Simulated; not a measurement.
# H2Si2Ga2Ca2LaAlO3, r2SCAN: a self-consistent calculation at fixed positions

Program: an electronic-structure code (development build), plane waves with its own PAW datasets. The cell is a stack of two films. It was generated, and needn't be a real material.

## Input

Lengths are in Å, energies in eV and positions fractional. Keys for the starting density, mixing and convergence are left out.

```yaml
crystal:
  lattice:
    - [4.230185, 0.017236, 0.035675]
    - [-0.015882, -3.859164, -0.047509]
    - [0.102939, 0.148765, 12.101536]
  atoms:
    - { symbol: H, position: [0.433332, 0.409966, 0.278289] }
    - { symbol: H, position: [0.446006, 0.899859, 0.610446] }
    - { symbol: Si, position: [0.948892, 0.903782, 0.16884] }
    - { symbol: Si, position: [0.929425, 0.392925, 0.495953] }
    - { symbol: Ga, position: [0.059982, 0.405597, 0.27781] }
    - { symbol: Ga, position: [0.059966, 0.902181, 0.61202] }
    - { symbol: Ca, position: [0.495609, 0.408886, 0.051398] }
    - { symbol: Ca, position: [0.505937, 0.914016, 0.383483] }
    - { symbol: La, position: [0.854946, 0.259715, 0.768402] }
    - { symbol: Al, position: [0.379721, 0.760378, 0.90325] }
    - { symbol: O, position: [0.36057, 0.247948, 0.903055] }
    - { symbol: O, position: [0.875661, 0.76397, 0.895429] }
    - { symbol: O, position: [0.379824, 0.746981, 0.768267] }
kpoints:
  mp_grid: { grid: [4, 5, 2], shift: [0.5, 0.5, 0.0] }
magnetization:
  spin_polarized: false
scf:
  occupations: { method: fermi_dirac }
  lower_state_search: "off"
hamiltonian:
  pseudopotentials: { kind: paw }
  xc: r2scan
basis:
  ecutwfc: 500
```

## Result

- Free energy: -21048.3893 eV per cell, -1619.1069 eV per atom (its zero depends on the PAW datasets)
- Energy extrapolated to zero smearing: -21048.3066 eV per cell
- Valence electrons: 88
- k-points at the start of the run: 20
- Spin: not polarised

Electrons near each atom are the smooth valence density's integral over a sphere (radii in Å: H 0.66, Si 1.40, Ga 1.40, Ca 1.40, La 1.40, Al 1.40, O 0.95). The spheres may overlap, only waves up to 11 Å⁻¹ are summed, and the values aren't ionic charges.

| Atom | Electrons |
|---|---|
| H 1 | 0.71 |
| H 2 | 0.64 |
| Si 3 | 3.30 |
| Si 4 | 3.28 |
| Ga 5 | 12.45 |
| Ga 6 | 12.51 |
| Ca 7 | 8.87 |
| Ca 8 | 8.49 |
| La 9 | 8.28 |
| Al 10 | 3.86 |
| O 11 | 5.85 |
| O 12 | 5.69 |
| O 13 | 5.80 |

Long-wave Fourier components of the smooth valence density, as its integral over the cell times exp(-iG·r), in electrons:

| h k l | d, Å | Re | Im |
|---|---|---|---|
| 0 0 1 | 12.098 | 0.87 | 7.21 |
| 0 0 2 | 6.049 | -10.3 | 8.46 |
| 1 0 0 | 4.230 | 7.42 | -6.55 |
| 0 0 3 | 4.032 | 7.78 | 8.39 |
| 1 0 1 | 4.014 | -12.5 | 3.84 |
| 1 0 -1 | 3.972 | -9.64 | 0.31 |
| 0 1 0 | 3.858 | 0.27 | 0.48 |
| 0 1 -1 | 3.702 | -3.62 | -18.7 |
| 0 1 1 | 3.650 | -20.4 | 3.80 |
| 1 0 2 | 3.494 | -13.4 | -7.12 |
| 1 0 -2 | 3.439 | -9.56 | 11.4 |
| 0 1 -2 | 3.290 | 1.95 | 6.05 |
| 0 1 2 | 3.217 | 7.56 | -1.45 |
| 0 0 4 | 3.024 | -5.32 | -11.2 |

This state isn't known to be the ground state.
